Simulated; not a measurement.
# Tl3PO7, PBE: a self-consistent calculation at fixed positions

Program: an electronic-structure code (development build), plane waves with its own PAW datasets. The cell is a known structure type with other elements put in, then strained and with its atoms displaced. It was generated, and needn't be a real material.

## Input

Lengths are in Å, energies in eV and positions fractional. Keys for the starting density, mixing and convergence are left out.

```yaml
crystal:
  lattice:
    - [4.177024, 2.39705, 2.377968]
    - [-4.332298, 2.500755, 2.545703]
    - [0.012174, -4.854296, 2.417658]
  atoms:
    - { symbol: Tl, position: [0.537413, 0.183978, 0.565429] }
    - { symbol: Tl, position: [0.531037, 0.519695, 0.145901] }
    - { symbol: Tl, position: [0.152366, 0.545943, 0.542948] }
    - { symbol: P, position: [0.991581, 0.012565, 0.988084] }
    - { symbol: O, position: [0.214808, 0.220647, 0.25187] }
    - { symbol: O, position: [0.400134, 0.761739, 0.388197] }
    - { symbol: O, position: [0.39209, 0.386075, 0.770164] }
    - { symbol: O, position: [0.780086, 0.375941, 0.393115] }
    - { symbol: O, position: [0.860795, 0.155382, 0.829273] }
    - { symbol: O, position: [0.848324, 0.857837, 0.137945] }
    - { symbol: O, position: [0.160915, 0.830527, 0.831561] }
kpoints:
  mp_grid: { grid: [4, 4, 4], shift: [0.5, 0.0, 0.0] }
magnetization:
  spin_polarized: false
scf:
  occupations: { method: fermi_dirac }
  lower_state_search: "off"
hamiltonian:
  pseudopotentials: { kind: paw }
  xc: pbe
basis:
  ecutwfc: 420
```

## Result

- Free energy: -39050.6175 eV per cell, -3550.0561 eV per atom (its zero depends on the PAW datasets)
- Energy extrapolated to zero smearing: -39050.6169 eV per cell
- Valence electrons: 86
- k-points at the start of the run: 32
- Spin: not polarised

Electrons near each atom are the smooth valence density's integral over a sphere (radii in Å: Tl 1.40, P 1.39, O 0.95). The spheres may overlap, only waves up to 11 Å⁻¹ are summed, and the values aren't ionic charges.

| Atom | Electrons |
|---|---|
| Tl 1 | 11.93 |
| Tl 2 | 11.65 |
| Tl 3 | 11.87 |
| P 4 | 8.84 |
| O 5 | 5.78 |
| O 6 | 5.69 |
| O 7 | 5.92 |
| O 8 | 5.79 |
| O 9 | 6.00 |
| O 10 | 5.89 |
| O 11 | 5.78 |

Long-wave Fourier components of the smooth valence density, as its integral over the cell times exp(-iG·r), in electrons:

| h k l | d, Å | Re | Im |
|---|---|---|---|
| 0 1 0 | 5.326 | -9.82 | -8.17 |
| 0 0 1 | 5.146 | -8.55 | -2.72 |
| 1 0 0 | 5.095 | -7.41 | -6.35 |
| 0 1 -1 | 4.269 | 3.32 | 1.02 |
| 1 -1 0 | 4.251 | 3.08 | -0.08 |
| 1 0 -1 | 4.181 | 1.63 | 1.76 |
| 0 1 1 | 3.312 | 12.8 | 10.8 |
| 1 -1 -1 | 3.294 | 21.9 | 12.1 |
| 1 1 0 | 3.293 | 15.0 | 11.3 |
| 1 1 -1 | 3.283 | 24.1 | -9.79 |
| 1 -1 1 | 3.261 | 24.8 | -10.9 |
| 1 0 1 | 3.238 | 10.8 | 9.79 |
| 0 2 0 | 2.663 | -3.99 | 1.73 |
| 0 2 -1 | 2.649 | 1.85 | 5.88 |

This state isn't known to be the ground state.
